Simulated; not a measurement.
# HgNMn3, HSE06: a self-consistent calculation at fixed positions

Program: an electronic-structure code (development build), plane waves with its own PAW datasets. The cell is a known structure type with other elements put in, then strained and with its atoms displaced. It was generated, and needn't be a real material.

## Input

Lengths are in Å, energies in eV and positions fractional. Keys for the starting density, mixing and convergence are left out.

```yaml
crystal:
  lattice:
    - [3.88558, -0.09755, -0.049343]
    - [-0.09755, 4.110073, 0.046477]
    - [-0.049343, 0.046477, 4.109335]
  atoms:
    - { symbol: Hg, position: [0.950382, 0.977063, 0.001659], spin: 0.0 }
    - { symbol: "N", position: [0.516782, 0.523734, 0.517109], spin: 0.0 }
    - { symbol: Mn, position: [0.993087, 0.493436, 0.506448], spin: 4.5 }
    - { symbol: Mn, position: [0.500541, 0.001532, 0.505011], spin: 4.5 }
    - { symbol: Mn, position: [0.529336, 0.52454, 0.011045], spin: 4.5 }
kpoints:
  mp_grid: { grid: [3, 3, 3], shift: [0, 0, 0] }
magnetization:
  spin_polarized: true
scf:
  occupations: { method: fermi_dirac }
hamiltonian:
  pseudopotentials: { kind: paw }
  xc: hse06
basis:
  ecutwfc: 420
```

## Result

The hybrid ran on the mesh above. Its free energy and density were then corrected to a 5×5×5 mesh, by adding the change that a PBE run showed between the two meshes.

- Free energy: -25895.1626 eV per cell, -5179.0325 eV per atom (its zero depends on the PAW datasets)
- Valence electrons: 70
- k-points at the start of the run: 14
- Spin: collinear
- Total spin moment of the cell: about 3.8 μB

Electrons near each atom are the smooth valence density's integral over a sphere (radii in Å: Hg 1.40, N 1.02, Mn 1.40). The spheres may overlap, only waves up to 11 Å⁻¹ are summed, and the values aren't ionic charges. The spin moments are the program's own, from other spheres that don't overlap.

| Atom | Electrons | Spin moment, μB |
|---|---|---|
| Hg 1 | 18.95 | 0.03 |
| N 2 | 5.15 | -0.06 |
| Mn 3 | 14.81 | -3.37 |
| Mn 4 | 14.59 | 3.50 |
| Mn 5 | 14.65 | 3.56 |

Long-wave Fourier components of the smooth valence density, as its integral over the cell times exp(-iG·r), in electrons:

| h k l | d, Å | Re | Im |
|---|---|---|---|
| 0 0 1 | 4.108 | -0.75 | 0.31 |
| 0 1 0 | 4.106 | -0.72 | 4.07 |
| 1 0 0 | 3.881 | -1.32 | 7.74 |
| 0 1 1 | 2.936 | 5.40 | 3.49 |
| 1 -1 0 | 2.891 | 5.12 | 1.78 |
| 0 1 -1 | 2.873 | 5.05 | 3.18 |
| 1 0 -1 | 2.855 | 4.68 | 4.40 |
| 1 0 1 | 2.788 | 4.73 | 4.90 |
| 1 1 0 | 2.755 | 3.10 | 0.31 |
| 1 -1 -1 | 2.402 | 33.6 | 2.40 |
| 1 -1 1 | 2.328 | 32.7 | 0.26 |
| 1 1 -1 | 2.290 | 31.0 | 3.55 |
| 1 1 1 | 2.285 | 30.7 | 1.58 |
| 0 0 2 | 2.054 | 33.3 | -2.83 |

This state isn't known to be the ground state.
